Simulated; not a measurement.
# Pd2F8, HSE06: a self-consistent calculation at fixed positions

Program: an electronic-structure code (development build), plane waves with its own PAW datasets. The cell is a known structure type with other elements put in, then strained and with its atoms displaced. It was generated, and needn't be a real material.

## Input

Lengths are in Å, energies in eV and positions fractional. Keys for the starting density, mixing and convergence are left out.

```yaml
crystal:
  lattice:
    - [0.004099, 4.675224, 2.875681]
    - [-0.002769, -4.68465, 2.891001]
    - [4.909314, 0.00826, -2.882224]
  atoms:
    - { symbol: Pd, position: [0.020546, 0.98146, 0.997622] }
    - { symbol: Pd, position: [0.772818, 0.253169, 0.518876] }
    - { symbol: F, position: [0.277936, 0.008648, 0.330158] }
    - { symbol: F, position: [0.69496, 0.945272, 0.683119] }
    - { symbol: F, position: [0.7297, 0.941761, 0.191833] }
    - { symbol: F, position: [0.759606, 0.514109, 0.799539] }
    - { symbol: F, position: [0.749227, 0.488511, 0.311273] }
    - { symbol: F, position: [0.176798, 0.444181, 0.672825] }
    - { symbol: F, position: [0.208633, 0.443942, 0.179111] }
    - { symbol: F, position: [0.243446, 0.010153, 0.830148] }
kpoints:
  mp_grid: { grid: [3, 3, 2], shift: [0, 0, 0] }
magnetization:
  spin_polarized: false
scf:
  occupations: { method: fermi_dirac }
hamiltonian:
  pseudopotentials: { kind: paw }
  xc: hse06
basis:
  ecutwfc: 420
```

## Result

The hybrid ran on the mesh above. Its free energy and density were then corrected to a 4×4×4 mesh, by adding the change that a PBE run showed between the two meshes.

- Free energy: -20402.9940 eV per cell, -2040.2994 eV per atom (its zero depends on the PAW datasets)
- Valence electrons: 92
- k-points at the start of the run: 10
- Spin: not polarised

Electrons near each atom are the smooth valence density's integral over a sphere (radii in Å: Pd 1.40, F 0.96). The spheres may overlap, only waves up to 11 Å⁻¹ are summed, and the values aren't ionic charges.

| Atom | Electrons |
|---|---|
| Pd 1 | 17.72 |
| Pd 2 | 17.68 |
| F 3 | 6.67 |
| F 4 | 6.65 |
| F 5 | 6.67 |
| F 6 | 6.72 |
| F 7 | 6.59 |
| F 8 | 6.71 |
| F 9 | 6.55 |
| F 10 | 6.78 |

Long-wave Fourier components of the smooth valence density, as its integral over the cell times exp(-iG·r), in electrons:

| h k l | d, Å | Re | Im |
|---|---|---|---|
| 0 0 1 | 4.910 | -0.89 | 1.74 |
| 1 -1 0 | 4.680 | 0.71 | -1.80 |
| 0 1 -1 | 4.397 | 13.7 | 15.6 |
| 0 1 0 | 4.396 | 13.5 | -13.0 |
| 1 0 0 | 4.388 | 16.9 | 12.5 |
| 1 0 -1 | 4.384 | 14.2 | -18.0 |
| 1 -1 1 | 3.390 | 25.8 | -6.53 |
| 1 -1 -1 | 3.385 | 25.5 | -2.65 |
| 1 1 -1 | 2.883 | -0.44 | 2.22 |
| 0 1 -2 | 2.725 | 13.7 | -12.5 |
| 0 1 1 | 2.724 | 11.5 | 11.8 |
| 1 0 1 | 2.724 | 8.15 | -10.7 |
| 1 0 -2 | 2.721 | 7.54 | 6.59 |
| 1 -2 1 | 2.647 | 11.4 | 5.59 |

This state isn't known to be the ground state.
